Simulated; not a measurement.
# Hg2Er2, PBE: a self-consistent calculation at fixed positions

Program: an electronic-structure code (development build), plane waves with its own PAW datasets. The cell is strained, with displaced atoms. It was generated, and needn't be a real material.

## Input

Lengths are in Å, energies in eV and positions fractional. Keys for the starting density, mixing and convergence are left out.

```yaml
crystal:
  lattice:
    - [7.29684, -0.033892, 0.02045]
    - [-0.016946, 3.566875, -0.025356]
    - [0.010225, -0.025356, 3.942439]
  atoms:
    - { symbol: Hg, position: [0.238043, 0.52302, 0.462025] }
    - { symbol: Hg, position: [0.738765, 0.580478, 0.594857] }
    - { symbol: Er, position: [0.00166, 0.991876, 0.038924] }
    - { symbol: Er, position: [0.487554, 0.10383, 0.971506] }
kpoints:
  mp_grid: { grid: [3, 5, 5], shift: [0.5, 0.0, 0.5] }
magnetization:
  spin_polarized: false
scf:
  occupations: { method: fermi_dirac }
  lower_state_search: "off"
hamiltonian:
  pseudopotentials: { kind: paw }
  xc: pbe
basis:
  ecutwfc: 420
```

## Result

- Free energy: -51801.0660 eV per cell, -12950.2665 eV per atom (its zero depends on the PAW datasets)
- Energy extrapolated to zero smearing: -51800.5114 eV per cell
- Valence electrons: 84
- k-points at the start of the run: 38
- Spin: not polarised

Electrons near each atom are the smooth valence density's integral over a sphere (radii in Å: Hg 1.40, Er 1.40). The spheres may overlap, only waves up to 11 Å⁻¹ are summed, and the values aren't ionic charges.

| Atom | Electrons |
|---|---|
| Hg 1 | 18.70 |
| Hg 2 | 18.68 |
| Er 3 | 20.01 |
| Er 4 | 20.02 |

Long-wave Fourier components of the smooth valence density, as the integral over the cell of the density times exp(-iG·r), in electrons:

| h k l | d, Å | Re | Im |
|---|---|---|---|
| 1 0 0 | 7.296 | 0.14 | -1.78 |
| 0 0 1 | 3.942 | 5.86 | 3.83 |
| 2 0 0 | 3.648 | 3.77 | -2.01 |
| 0 1 0 | 3.567 | 2.29 | 0.01 |
| 1 0 1 | 3.476 | -11.4 | -6.84 |
| 1 0 -1 | 3.461 | 10.6 | 8.08 |
| 1 -1 0 | 3.216 | 8.18 | -9.24 |
| 1 1 0 | 3.192 | -2.23 | 10.0 |
| 2 0 1 | 2.685 | 46.2 | 0.23 |
| 2 0 -1 | 2.671 | 45.9 | 9.21 |
| 0 1 -1 | 2.663 | 43.3 | -9.16 |
| 0 1 1 | 2.627 | 40.8 | -17.4 |
| 2 -1 0 | 2.562 | 40.8 | 18.1 |
| 2 1 0 | 2.538 | 44.8 | -9.47 |

This state isn't known to be the ground state. Spin polarisation was switched off, and a magnetic state may lie much lower.
